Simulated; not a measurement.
# Pr4In4Au, r2SCAN: a self-consistent calculation at fixed positions

Program: an electronic-structure code (development build), plane waves with its own PAW datasets. The system is an isolated atom, molecule or cluster in a periodic box.

## Input

Lengths are in Å, energies in eV and positions fractional. Keys for the starting density, mixing and convergence are left out.

```yaml
crystal:
  lattice:
    - [15.458502, 0.0, 0.0]
    - [0.0, 14.836037, 0.0]
    - [0.0, 0.0, 15.874945]
  atoms:
    - { symbol: Pr, position: [0.49165316, 0.435307424, 0.684147277] }
    - { symbol: Pr, position: [0.675638386, 0.590657179, 0.467277421] }
    - { symbol: Pr, position: [0.481290146, 0.3379706, 0.380099072] }
    - { symbol: In, position: [0.645374271, 0.363474549, 0.53368596] }
    - { symbol: Au, position: [0.50031055, 0.498374379, 0.497599815] }
    - { symbol: Pr, position: [0.353095798, 0.633630609, 0.467306221] }
    - { symbol: In, position: [0.522481851, 0.6620294, 0.620440663] }
    - { symbol: In, position: [0.324361614, 0.408319997, 0.531450824] }
    - { symbol: In, position: [0.508337544, 0.564271622, 0.315852723] }
kpoints:
  mp_grid: { grid: [1, 1, 1], shift: [0.0, 0.0, 0.0] }
magnetization:
  spin_polarized: false
scf:
  occupations: { method: fermi_dirac }
hamiltonian:
  pseudopotentials: { kind: paw }
  xc: r2scan
total_charge: 1
basis:
  ecutwfc: 500
```

## Result

- Free energy: -63387.1878 eV per cell, -7043.0209 eV per atom (its zero depends on the PAW datasets)
- Energy extrapolated to zero smearing: -63386.0907 eV per cell
- Valence electrons: 122
- k-points at the start of the run: 1
- Spin: not polarised

Electrons near each atom are the smooth valence density's integral over a sphere (radii in Å: Pr 1.40, In 1.40, Au 1.40). The spheres may overlap, only waves up to 11 Å⁻¹ are summed, and the values aren't ionic charges.

| Atom | Electrons |
|---|---|
| Pr 1 | 10.36 |
| Pr 2 | 10.36 |
| Pr 3 | 10.37 |
| In 4 | 11.32 |
| Au 5 | 17.89 |
| Pr 6 | 10.36 |
| In 7 | 11.31 |
| In 8 | 11.31 |
| In 9 | 11.32 |

Long-wave Fourier components of the smooth valence density, as its integral over the cell times exp(-iG·r), in electrons:

| h k l | d, Å | Re | Im |
|---|---|---|---|
| 0 0 1 | 15.875 | -96.1 | -0.05 |
| 1 0 0 | 15.459 | -94.9 | 0.37 |
| 0 1 0 | 14.836 | -92.2 | -0.49 |
| 1 0 1 | 11.075 | 70.5 | 0.15 |
| 1 0 -1 | 11.075 | 71.7 | -0.46 |
| 0 1 1 | 10.839 | 73.3 | 1.73 |
| 0 1 -1 | 10.839 | 71.4 | 0.51 |
| 1 1 0 | 10.704 | 71.7 | -0.22 |
| 1 -1 0 | 10.704 | 72.6 | 0.46 |
| 1 1 1 | 8.875 | -53.5 | -1.42 |
| 1 1 -1 | 8.875 | -55.1 | 0.35 |
| 1 -1 1 | 8.875 | -55.9 | -0.60 |
| 1 -1 -1 | 8.875 | -50.8 | 0.71 |
| 0 0 2 | 7.938 | 45.9 | -0.91 |

This state isn't known to be the ground state.
